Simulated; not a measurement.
# HgAg2Pb4, a composed functional: a self-consistent calculation at fixed positions

Program: an electronic-structure code (development build), plane waves with its own PAW datasets. The cell is a known structure type with other elements put in, at an estimated volume, with no exact symmetry. It was generated, and needn't be a real material.

## Input

Lengths are in Å, energies in eV and positions fractional. Keys for the starting density, mixing and convergence are left out.

```yaml
crystal:
  lattice:
    - [5.92677892, -0.01622246, -0.05288925]
    - [-0.01622246, 5.84592341, 0.07664669]
    - [-0.05288925, 0.07664669, 5.92893751]
  atoms:
    - { symbol: Hg, position: [0.981006, 0.978101, 0.979238] }
    - { symbol: Ag, position: [0.947254, 0.489065, 0.524705] }
    - { symbol: Ag, position: [0.48463, 0.983733, 0.511457] }
    - { symbol: Pb, position: [0.248909, 0.293381, 0.234353] }
    - { symbol: Pb, position: [0.248435, 0.743228, 0.760521] }
    - { symbol: Pb, position: [0.751713, 0.759011, 0.217693] }
    - { symbol: Pb, position: [0.730887, 0.258096, 0.754322] }
kpoints:
  mp_grid: { grid: [3, 3, 3], shift: [0.0, 0.0, 0.0] }
magnetization:
  spin_polarized: false
scf:
  occupations: { method: tetrahedron }
  lower_state_search: "off"
hamiltonian:
  pseudopotentials: { kind: paw }
  xc: { exchange: { rpw86: 0.52, b88: 0.48 }, correlation: pbe }
basis:
  ecutwfc: 420
```

## Result

- Free energy: -76999.2340 eV per cell, -10999.8906 eV per atom (its zero depends on the PAW datasets)
- Valence electrons: 114
- k-points at the start of the run: 14
- Spin: not polarised

Electrons near each atom are the smooth valence density's integral over a sphere (radii in Å: Hg 1.40, Ag 1.40, Pb 1.40). The spheres may overlap, only waves up to 11 Å⁻¹ are summed, and the values aren't ionic charges.

| Atom | Electrons |
|---|---|
| Hg 1 | 19.12 |
| Ag 2 | 18.43 |
| Ag 3 | 18.30 |
| Pb 4 | 11.99 |
| Pb 5 | 12.23 |
| Pb 6 | 12.28 |
| Pb 7 | 12.34 |

Long-wave Fourier components of the smooth valence density, as its integral over the cell times exp(-iG·r), in electrons:

| h k l | d, Å | Re | Im |
|---|---|---|---|
| 0 0 1 | 5.927 | -11.7 | 6.39 |
| 1 0 0 | 5.926 | 15.4 | 5.87 |
| 0 1 0 | 5.844 | 13.7 | 3.37 |
| 1 0 -1 | 4.228 | 17.2 | -2.85 |
| 0 1 1 | 4.216 | 15.0 | 4.93 |
| 1 -1 0 | 4.172 | -14.7 | -2.33 |
| 1 0 1 | 4.154 | 15.1 | 0.90 |
| 1 1 0 | 4.151 | -13.6 | -0.59 |
| 0 1 -1 | 4.108 | 14.8 | 1.11 |
| 1 -1 -1 | 3.462 | 38.0 | 38.1 |
| 1 1 1 | 3.409 | 39.6 | 43.6 |
| 1 1 -1 | 3.390 | 34.9 | -19.8 |
| 1 -1 1 | 3.363 | 46.0 | -30.3 |
| 0 0 2 | 2.963 | 7.50 | -5.44 |

This state isn't known to be the ground state.
